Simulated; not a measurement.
# SbVO3, r2SCAN0: a self-consistent calculation at fixed positions

Program: an electronic-structure code (development build), plane waves with its own PAW datasets. The cell is a known structure type with other elements put in, at an estimated volume. It was generated, and needn't be a real material.

## Input

Lengths are in Å, energies in eV and positions fractional. Keys for the starting density, mixing and convergence are left out.

```yaml
crystal:
  lattice:
    - [3.77236605, 0.0, 0.0]
    - [0.0, 3.77236605, 0.0]
    - [0.0, 0.0, 4.01484067]
  atoms:
    - { symbol: Sb, position: [0.0, 0.0, 0.0] }
    - { symbol: V, position: [0.5, 0.5, 0.539], spin: 2.0 }
    - { symbol: O, position: [0.5, 0.5, 0.114] }
    - { symbol: O, position: [0.5, 0.0, 0.617] }
    - { symbol: O, position: [0.0, 0.5, 0.617] }
kpoints:
  mp_grid: { grid: [3, 3, 3], shift: [0, 0, 0] }
magnetization:
  spin_polarized: true
scf:
  occupations: { method: methfessel_paxton, width: 0.0283 }
hamiltonian:
  pseudopotentials: { kind: paw }
  xc: r2scan0
basis:
  ecutwfc: 500
```

## Result

The hybrid ran on the mesh above. Its free energy and density were then corrected to a 5×5×5 mesh, by adding the change that an r2SCAN run showed between the two meshes.

- Free energy: -11119.2285 eV per cell, -2223.8457 eV per atom (its zero depends on the PAW datasets)
- Valence electrons: 46
- Spin: collinear
- Total spin moment of the cell: about 1.9 μB

Electrons near each atom are the smooth valence density's integral over a sphere (radii in Å: Sb 1.40, V 1.40, O 0.95). The spheres may overlap, only waves up to 11 Å⁻¹ are summed, and the values aren't ionic charges. The spin moments are the program's own, from other spheres that don't overlap.

| Atom | Electrons | Spin moment, μB |
|---|---|---|
| Sb 1 | 12.60 | 0.05 |
| V 2 | 13.89 | 1.28 |
| O 3 | 5.82 | 0.00 |
| O 4 | 5.80 | 0.00 |
| O 5 | 5.80 | 0.00 |

Long-wave Fourier components of the smooth valence density, as its integral over the cell times exp(-iG·r), in electrons:

| h k l | d, Å | Re | Im |
|---|---|---|---|
| 0 0 1 | 4.015 | -2.73 | 5.85 |
| 0 1 0 | 3.772 | -4.37 | 0.00 |
| 1 0 0 | 3.772 | -4.37 | 0.00 |
| 0 1 1 | 2.749 | 12.5 | 0.88 |
| 0 1 -1 | 2.749 | 12.5 | -0.88 |
| 1 0 1 | 2.749 | 12.5 | 0.88 |
| 1 0 -1 | 2.749 | 12.5 | -0.88 |
| 1 1 0 | 2.667 | 11.2 | 0.00 |
| 1 -1 0 | 2.667 | 11.4 | 0.00 |
| 1 1 1 | 2.222 | 8.22 | -5.51 |
| 1 1 -1 | 2.222 | 8.22 | 5.51 |
| 1 -1 1 | 2.222 | 8.19 | -5.50 |
| 1 -1 -1 | 2.222 | 8.19 | 5.50 |
| 0 0 2 | 2.007 | 12.1 | -12.0 |

This state isn't known to be the ground state. A hybrid can settle in a wrong state on a partly filled d or f shell, so these values are doubtful.
